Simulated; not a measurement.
# PSc, r2SCAN: a self-consistent calculation at fixed positions

Program: an electronic-structure code (development build), plane waves with its own PAW datasets. The cell is a known structure type with other elements put in, then strained and with its atoms displaced. It was generated, and needn't be a real material.

## Input

Lengths are in Å, energies in eV and positions fractional. Keys for the starting density, mixing and convergence are left out.

```yaml
crystal:
  lattice:
    - [-0.031306, 2.485681, 2.607333]
    - [2.585814, -0.066829, 2.642856]
    - [2.55321, 2.4886, -0.034226]
  atoms:
    - { symbol: P, position: [0.961604, 0.01205, 0.056803] }
    - { symbol: Sc, position: [0.528792, 0.470502, 0.560576] }
kpoints:
  mp_grid: { grid: [6, 6, 6], shift: [0.0, 0.0, 0.5] }
magnetization:
  spin_polarized: false
scf:
  occupations: { method: fermi_dirac }
  lower_state_search: "off"
hamiltonian:
  pseudopotentials: { kind: paw }
  xc: r2scan
basis:
  ecutwfc: 500
```

## Result

- Free energy: -2902.7839 eV per cell, -1451.3919 eV per atom (its zero depends on the PAW datasets)
- Energy extrapolated to zero smearing: -2902.7803 eV per cell
- Valence electrons: 16
- k-points at the start of the run: 108
- Spin: not polarised

Electrons near each atom are the smooth valence density's integral over a sphere (radii in Å: P 1.39, Sc 1.40). The spheres may overlap, only waves up to 11 Å⁻¹ are summed, and the values aren't ionic charges.

| Atom | Electrons |
|---|---|
| P 1 | 4.88 |
| Sc 2 | 9.80 |

Long-wave Fourier components of the smooth valence density, as the integral over the cell of the density times exp(-iG·r), in electrons:

| h k l | d, Å | Re | Im |
|---|---|---|---|
| 0 1 0 | 3.033 | -4.34 | -1.35 |
| 0 0 1 | 2.981 | -4.10 | 1.69 |
| 1 0 0 | 2.978 | -4.38 | 1.61 |
| 1 1 1 | 2.929 | -4.01 | 1.95 |
| 1 1 0 | 2.642 | 6.98 | 0.26 |
| 0 1 1 | 2.585 | 6.53 | -1.61 |
| 1 0 1 | 2.519 | 5.63 | -2.92 |
| 0 1 -1 | 1.848 | 3.12 | 1.93 |
| 1 0 -1 | 1.847 | 3.63 | 0.79 |
| 1 2 1 | 1.847 | 3.65 | -0.72 |
| 1 -1 0 | 1.827 | 3.35 | -1.22 |
| 2 1 1 | 1.799 | 2.97 | -1.81 |
| 1 1 2 | 1.782 | 2.47 | -2.31 |
| 1 2 0 | 1.599 | -2.92 | -0.57 |

This state isn't known to be the ground state.
